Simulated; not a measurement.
# Br8Rb2Ag2, r2SCAN: a self-consistent calculation at fixed positions

Program: an electronic-structure code (development build), plane waves with its own PAW datasets. The cell is a known structure type with other elements put in, at an estimated volume, with no exact symmetry. It was generated, and needn't be a real material.

## Input

Lengths are in Å, energies in eV and positions fractional. Keys for the starting density, mixing and convergence are left out.

```yaml
crystal:
  lattice:
    - [-0.02061581, 6.00985492, 0.03764518]
    - [1.39897431, -2.9706603, 6.13708414]
    - [9.83895598, -0.0340918, 0.05129753]
  atoms:
    - { symbol: Br, position: [0.316766, 0.029048, 0.124396] }
    - { symbol: Br, position: [0.791107, 0.93579, 0.359514] }
    - { symbol: Br, position: [0.71909, 0.960362, 0.857013] }
    - { symbol: Br, position: [0.202088, 0.016747, 0.656485] }
    - { symbol: Rb, position: [0.686816, 0.47822, 0.758902] }
    - { symbol: Rb, position: [0.305888, 0.525734, 0.253145] }
    - { symbol: Br, position: [0.170497, 0.394099, 0.921025] }
    - { symbol: Br, position: [0.282562, 0.629094, 0.581873] }
    - { symbol: Br, position: [0.807747, 0.624775, 0.058802] }
    - { symbol: Br, position: [0.678295, 0.369888, 0.421611] }
    - { symbol: Ag, position: [0.006054, 0.016364, 0.995501] }
    - { symbol: Ag, position: [0.527858, 0.015921, 0.50102] }
kpoints:
  mp_grid: { grid: [4, 3, 2], shift: [0.5, 0.5, 0.0] }
magnetization:
  spin_polarized: false
scf:
  occupations: { method: fermi_dirac }
  lower_state_search: "off"
hamiltonian:
  pseudopotentials: { kind: paw }
  xc: r2scan
basis:
  ecutwfc: 500
```

## Result

- Free energy: -44114.2215 eV per cell, -3676.1851 eV per atom (its zero depends on the PAW datasets)
- Energy extrapolated to zero smearing: -44114.2158 eV per cell
- Valence electrons: 112
- k-points at the start of the run: 12
- Spin: not polarised

Electrons near each atom are the smooth valence density's integral over a sphere (radii in Å: Br 1.40, Rb 1.40, Ag 1.40). The spheres may overlap, only waves up to 11 Å⁻¹ are summed, and the values aren't ionic charges.

| Atom | Electrons |
|---|---|
| Br 1 | 6.26 |
| Br 2 | 6.09 |
| Br 3 | 6.38 |
| Br 4 | 6.05 |
| Rb 5 | 7.47 |
| Rb 6 | 7.47 |
| Br 7 | 6.18 |
| Br 8 | 6.14 |
| Br 9 | 6.14 |
| Br 10 | 6.31 |
| Ag 11 | 18.70 |
| Ag 12 | 18.39 |

Long-wave Fourier components of the smooth valence density, as its integral over the cell times exp(-iG·r), in electrons:

| h k l | d, Å | Re | Im |
|---|---|---|---|
| 0 0 1 | 9.586 | 1.56 | 2.36 |
| 0 1 0 | 6.148 | 25.1 | -0.77 |
| 0 1 1 | 5.803 | 1.49 | 0.44 |
| 1 0 0 | 5.426 | -3.94 | 2.37 |
| 1 -1 0 | 5.372 | 5.54 | 1.60 |
| 1 0 1 | 4.918 | 31.5 | -0.69 |
| 1 -1 -1 | 4.916 | 31.1 | -0.53 |
| 0 0 2 | 4.793 | 26.8 | 2.51 |
| 0 1 -1 | 4.715 | -1.67 | -1.03 |
| 1 0 -1 | 4.548 | 36.2 | -4.64 |
| 1 -1 1 | 4.487 | 37.2 | -0.09 |
| 0 1 2 | 4.276 | 36.6 | -4.07 |
| 1 -1 -2 | 3.783 | 10.0 | -2.59 |
| 1 0 2 | 3.766 | -11.8 | 4.03 |

This state isn't known to be the ground state.
